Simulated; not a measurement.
# Ta2Cs2O6, PBE: a self-consistent calculation at fixed positions

Program: an electronic-structure code (development build), plane waves with its own PAW datasets. The cell is a known structure type with other elements put in, then strained and with its atoms displaced. It was generated, and needn't be a real material.

## Input

Lengths are in Å, energies in eV and positions fractional. Keys for the starting density, mixing and convergence are left out.

```yaml
crystal:
  lattice:
    - [6.167008, 0.037231, -0.035588]
    - [0.037231, 6.238007, -0.037749]
    - [-0.025221, -0.026753, 4.384822]
  atoms:
    - { symbol: Ta, position: [0.004839, 0.996597, 0.985223] }
    - { symbol: Ta, position: [0.503507, 0.49205, 0.987235] }
    - { symbol: Cs, position: [0.004574, 0.506668, 0.509822] }
    - { symbol: Cs, position: [0.504615, 0.993608, 0.502863] }
    - { symbol: O, position: [0.991383, 0.994102, 0.505013] }
    - { symbol: O, position: [0.500727, 0.498917, 0.499655] }
    - { symbol: O, position: [0.270889, 0.767066, 0.01665] }
    - { symbol: O, position: [0.237677, 0.276861, 0.995071] }
    - { symbol: O, position: [0.728435, 0.228536, 0.992078] }
    - { symbol: O, position: [0.774007, 0.724015, 0.007323] }
kpoints:
  mp_grid: { grid: [3, 3, 4], shift: [0.0, 0.0, 0.5] }
magnetization:
  spin_polarized: false
scf:
  occupations: { method: fermi_dirac, width: 0.0612 }
  lower_state_search: "off"
hamiltonian:
  pseudopotentials: { kind: paw }
  xc: pbe
basis:
  ecutwfc: 420
```

## Result

- Free energy: -34617.1645 eV per cell, -3461.7164 eV per atom (its zero depends on the PAW datasets)
- Energy extrapolated to zero smearing: -34617.1645 eV per cell
- Valence electrons: 80
- k-points at the start of the run: 18
- Spin: not polarised

Electrons near each atom are the smooth valence density's integral over a sphere (radii in Å: Ta 1.40, Cs 1.40, O 0.95). The spheres may overlap, only waves up to 11 Å⁻¹ are summed, and the values aren't ionic charges.

| Atom | Electrons |
|---|---|
| Ta 1 | 10.73 |
| Ta 2 | 10.81 |
| Cs 3 | 6.76 |
| Cs 4 | 6.76 |
| O 5 | 5.58 |
| O 6 | 5.59 |
| O 7 | 5.58 |
| O 8 | 5.58 |
| O 9 | 5.59 |
| O 10 | 5.57 |

Long-wave Fourier components of the smooth valence density, as its integral over the cell times exp(-iG·r), in electrons:

| h k l | d, Å | Re | Im |
|---|---|---|---|
| 0 1 0 | 6.237 | -0.53 | 0.47 |
| 1 0 0 | 6.166 | -0.25 | 0.20 |
| 1 1 0 | 4.412 | 17.3 | 1.59 |
| 0 0 1 | 4.384 | 17.6 | 1.76 |
| 1 -1 0 | 4.359 | 17.2 | -1.00 |
| 0 1 -1 | 3.607 | -1.58 | -0.78 |
| 1 0 -1 | 3.593 | 0.20 | -0.84 |
| 0 1 1 | 3.567 | 0.69 | -0.60 |
| 1 0 1 | 3.554 | -0.55 | 0.09 |
| 1 1 -1 | 3.136 | 10.4 | -0.85 |
| 0 2 0 | 3.119 | 11.1 | 1.18 |
| 1 -1 1 | 3.092 | 9.78 | 0.02 |
| 1 -1 -1 | 3.091 | 9.82 | -2.47 |
| 1 1 1 | 3.084 | 9.62 | 0.92 |

This state isn't known to be the ground state.
